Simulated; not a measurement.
# Te2I2Bi2Lu2H4, r2SCAN: a self-consistent calculation at fixed positions

Program: an electronic-structure code (development build), plane waves with its own PAW datasets. The cell is a stack of two films. It was generated, and needn't be a real material.

## Input

Lengths are in Å, energies in eV and positions fractional. Keys for the starting density, mixing and convergence are left out.

```yaml
crystal:
  lattice:
    - [4.080399, -0.07058, -0.009002]
    - [1.979076, 3.506083, -0.032628]
    - [-0.049623, -0.179032, 22.356287]
  atoms:
    - { symbol: Te, position: [0.671744, 0.101136, 0.321154] }
    - { symbol: Te, position: [0.657574, 0.110602, 0.702788] }
    - { symbol: I, position: [0.991331, 0.431475, 0.05777] }
    - { symbol: I, position: [0.993733, 0.441805, 0.43709] }
    - { symbol: Bi, position: [0.326405, 0.785867, 0.16366] }
    - { symbol: Bi, position: [0.321228, 0.770169, 0.545994] }
    - { symbol: Lu, position: [0.845562, 0.12404, 0.861627] }
    - { symbol: Lu, position: [0.177906, 0.469473, 0.968404] }
    - { symbol: H, position: [0.841203, 0.132791, 0.779797] }
    - { symbol: H, position: [0.155347, 0.470662, 0.891862] }
    - { symbol: H, position: [0.489609, 0.798591, 0.836426] }
    - { symbol: H, position: [0.839998, 0.125751, 0.94428] }
kpoints:
  mp_grid: { grid: [5, 5, 1], shift: [0.5, 0.0, 0.5] }
magnetization:
  spin_polarized: false
scf:
  occupations: { method: gaussian, width: 0.0212 }
  lower_state_search: "off"
hamiltonian:
  pseudopotentials: { kind: paw }
  xc: r2scan
basis:
  ecutwfc: 500
```

## Result

- Free energy: -83412.4655 eV per cell, -6951.0388 eV per atom (its zero depends on the PAW datasets)
- Energy extrapolated to zero smearing: -83412.4641 eV per cell
- Valence electrons: 150
- k-points at the start of the run: 13
- Spin: not polarised

Electrons near each atom are the smooth valence density's integral over a sphere (radii in Å: Te 1.40, I 1.40, Bi 1.40, Lu 1.40, H 0.66). The spheres may overlap, only waves up to 11 Å⁻¹ are summed, and the values aren't ionic charges.

| Atom | Electrons |
|---|---|
| Te 1 | 13.81 |
| Te 2 | 13.88 |
| I 3 | 15.57 |
| I 4 | 14.97 |
| Bi 5 | 12.60 |
| Bi 6 | 12.56 |
| Lu 7 | 22.86 |
| Lu 8 | 23.53 |
| H 9 | 0.70 |
| H 10 | 0.76 |
| H 11 | 0.62 |
| H 12 | 0.70 |

Long-wave Fourier components of the smooth valence density, as its integral over the cell times exp(-iG·r), in electrons:

| h k l | d, Å | Re | Im |
|---|---|---|---|
| 0 0 1 | 22.354 | 24.8 | 6.57 |
| 0 0 2 | 11.177 | 24.3 | 19.8 |
| 0 0 3 | 7.451 | 2.83 | 1.31 |
| 0 0 4 | 5.588 | -3.97 | 6.96 |
| 0 0 5 | 4.471 | -12.9 | 2.95 |
| 0 0 6 | 3.726 | 20.7 | -14.0 |
| 1 0 0 | 3.588 | 23.3 | 2.11 |
| 1 0 1 | 3.545 | 7.83 | -6.39 |
| 1 0 -1 | 3.541 | 34.0 | -11.9 |
| 0 1 0 | 3.539 | -5.92 | -21.1 |
| 0 1 -1 | 3.505 | -28.6 | -25.6 |
| 0 1 1 | 3.487 | -1.96 | 0.99 |
| 1 1 0 | 3.482 | 4.27 | 18.7 |
| 1 1 -1 | 3.447 | 9.54 | -5.50 |

This state isn't known to be the ground state.
